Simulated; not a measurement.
# VSi2, PBEsol +U with spin-orbit coupling: a self-consistent calculation at fixed positions

Program: an electronic-structure code (development build), plane waves with its own PAW datasets. The cell is a known structure type with other elements put in, at an estimated volume. It was generated, and needn't be a real material.

## Input

Lengths are in Å, energies in eV and positions fractional. Keys for the starting density, mixing and convergence are left out.

```yaml
crystal:
  lattice:
    - [2.759761, 0.0, 0.0]
    - [0.0, 2.759761, 0.0]
    - [0.0, 0.0, 5.272748]
  atoms:
    - { symbol: V, position: [0.0, 0.0, 0.0], spin: 2, spin_axis: [0.0, 0.0, 1.0] }
    - { symbol: Si, position: [0.5, 0.5, 0.27] }
    - { symbol: Si, position: [0.5, 0.5, 0.73] }
kpoints:
  mp_grid: { grid: [6, 6, 4], shift: [0.0, 0.0, 0.0] }
magnetization:
  noncollinear: true
  spin_orbit: true
scf:
  occupations: { method: gaussian, width: 0.0141 }
hamiltonian:
  pseudopotentials: { kind: paw_fr }
  xc: pbesol
  hubbard:
    projectors: all-electron-ortho-atomic
    sites: [{ species: V, l: d, u_eff: 5.73 }]
basis:
  ecutwfc: 420
```

## Result

- Free energy: -4123.0249 eV per cell, -1374.3416 eV per atom (its zero depends on the PAW datasets)
- Energy extrapolated to zero smearing: -4123.0248 eV per cell
- Valence electrons: 21
- k-points at the start of the run: 30
- Spin: spinor wavefunctions
- Total spin moment of the cell: about (0.0, 0.0, 2.7) μB

Electrons near each atom are the smooth valence density's integral over a sphere (radii in Å: V 1.40, Si 1.40). The spheres may overlap, only waves up to 11 Å⁻¹ are summed, and the values aren't ionic charges. The spin moments are the program's own, under a smooth weight round each atom that overlaps its neighbours', so an atom can show some of a neighbour's spin and they needn't add up to the total.

| Atom | Electrons | Spin moment (x, y, z), μB |
|---|---|---|
| V 1 | 13.15 | 0.00, 0.00, 2.23 |
| Si 2 | 3.78 | 0.00, 0.00, 0.10 |
| Si 3 | 3.78 | 0.00, 0.00, 0.10 |

Eigenvalues of the Hubbard occupation matrices (spin and orbital together):

- V 1 3d: 0.07 0.12 0.17 0.17 0.22 0.42 0.74 0.74 0.80 0.83

Long-wave Fourier components of the smooth valence density, as its integral over the cell times exp(-iG·r), in electrons:

| h k l | d, Å | Re | Im |
|---|---|---|---|
| 0 0 1 | 5.273 | 10.5 | 0.00 |
| 0 1 0 | 2.760 | 6.29 | 0.00 |
| 1 0 0 | 2.760 | 6.29 | 0.00 |
| 0 0 2 | 2.636 | 6.31 | 0.00 |
| 0 1 1 | 2.445 | 7.25 | 0.00 |
| 0 1 -1 | 2.445 | 7.25 | 0.00 |
| 1 0 1 | 2.445 | 7.25 | 0.00 |
| 1 0 -1 | 2.445 | 7.25 | 0.00 |
| 1 1 0 | 1.951 | 5.59 | 0.00 |
| 1 -1 0 | 1.951 | 5.59 | 0.00 |
| 0 1 2 | 1.906 | 5.29 | 0.00 |
| 0 1 -2 | 1.906 | 5.29 | 0.00 |
| 1 0 2 | 1.906 | 5.29 | 0.00 |
| 1 0 -2 | 1.906 | 5.29 | 0.00 |

This state isn't known to be the ground state.
